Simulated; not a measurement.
# Hg6S4I4, PBE: a self-consistent calculation at fixed positions

Program: an electronic-structure code (development build), plane waves with its own PAW datasets. The cell is a known structure type with other elements put in, then strained and with its atoms displaced. It was generated, and needn't be a real material.

## Input

Lengths are in Å, energies in eV and positions fractional. Keys for the starting density, mixing and convergence are left out.

```yaml
crystal:
  lattice:
    - [-4.759938, 4.733782, 4.831489]
    - [4.620107, -4.739463, 4.697339]
    - [4.696843, 4.676368, -4.83717]
  atoms:
    - { symbol: Hg, position: [0.263684, 0.532646, 0.301288] }
    - { symbol: Hg, position: [0.783511, 0.952485, 0.248255] }
    - { symbol: Hg, position: [0.315383, 0.281712, 0.559212] }
    - { symbol: Hg, position: [0.193817, 0.725276, 0.922173] }
    - { symbol: Hg, position: [0.5619, 0.334551, 0.240241] }
    - { symbol: Hg, position: [0.943148, 0.203777, 0.778699] }
    - { symbol: S, position: [0.537132, 0.559065, 0.563448] }
    - { symbol: S, position: [0.481997, 0.987507, 0.937818] }
    - { symbol: S, position: [0.974375, 0.476315, 0.001851] }
    - { symbol: S, position: [0.009859, 0.994294, 0.510844] }
    - { symbol: I, position: [0.006575, 0.032672, 0.999409] }
    - { symbol: I, position: [0.506052, 0.007138, 0.476937] }
    - { symbol: I, position: [0.450168, 0.493794, 0.985808] }
    - { symbol: I, position: [0.015634, 0.496538, 0.502598] }
kpoints:
  mp_grid: { grid: [3, 3, 3], shift: [0.5, 0.0, 0.0] }
magnetization:
  spin_polarized: false
scf:
  occupations: { method: fermi_dirac }
  lower_state_search: "off"
hamiltonian:
  pseudopotentials: { kind: paw }
  xc: pbe
basis:
  ecutwfc: 420
```

## Result

- Free energy: -116540.2302 eV per cell, -8324.3022 eV per atom (its zero depends on the PAW datasets)
- Energy extrapolated to zero smearing: -116540.2294 eV per cell
- Valence electrons: 212
- k-points at the start of the run: 14
- Spin: not polarised

Electrons near each atom are the smooth valence density's integral over a sphere (radii in Å: Hg 1.40, S 1.32, I 1.40). The spheres may overlap, only waves up to 11 Å⁻¹ are summed, and the values aren't ionic charges.

| Atom | Electrons |
|---|---|
| Hg 1 | 18.59 |
| Hg 2 | 18.67 |
| Hg 3 | 18.58 |
| Hg 4 | 18.51 |
| Hg 5 | 18.43 |
| Hg 6 | 18.81 |
| S 7 | 5.27 |
| S 8 | 5.06 |
| S 9 | 5.42 |
| S 10 | 5.49 |
| I 11 | 15.14 |
| I 12 | 15.09 |
| I 13 | 15.12 |
| I 14 | 15.11 |

Long-wave Fourier components of the smooth valence density, as its integral over the cell times exp(-iG·r), in electrons:

| h k l | d, Å | Re | Im |
|---|---|---|---|
| 1 0 -1 | 6.760 | -0.18 | -25.7 |
| 0 1 -1 | 6.699 | -1.45 | 14.1 |
| 1 0 0 | 6.689 | 2.17 | -25.6 |
| 1 -1 0 | 6.664 | 7.01 | 34.4 |
| 0 0 1 | 6.575 | -1.88 | -16.5 |
| 0 1 0 | 6.563 | -10.5 | -26.4 |
| 1 1 -1 | 4.763 | 15.5 | -7.23 |
| 1 -1 1 | 4.705 | 8.03 | -6.52 |
| 1 -1 -1 | 4.657 | 8.61 | 9.14 |
| 2 0 -1 | 3.913 | 15.9 | -26.1 |
| 1 1 -2 | 3.898 | -19.6 | -31.0 |
| 2 -1 0 | 3.878 | -12.8 | 35.4 |
| 2 -1 -1 | 3.877 | -13.0 | 40.1 |
| 0 1 -2 | 3.846 | 16.3 | 13.7 |

This state isn't known to be the ground state.
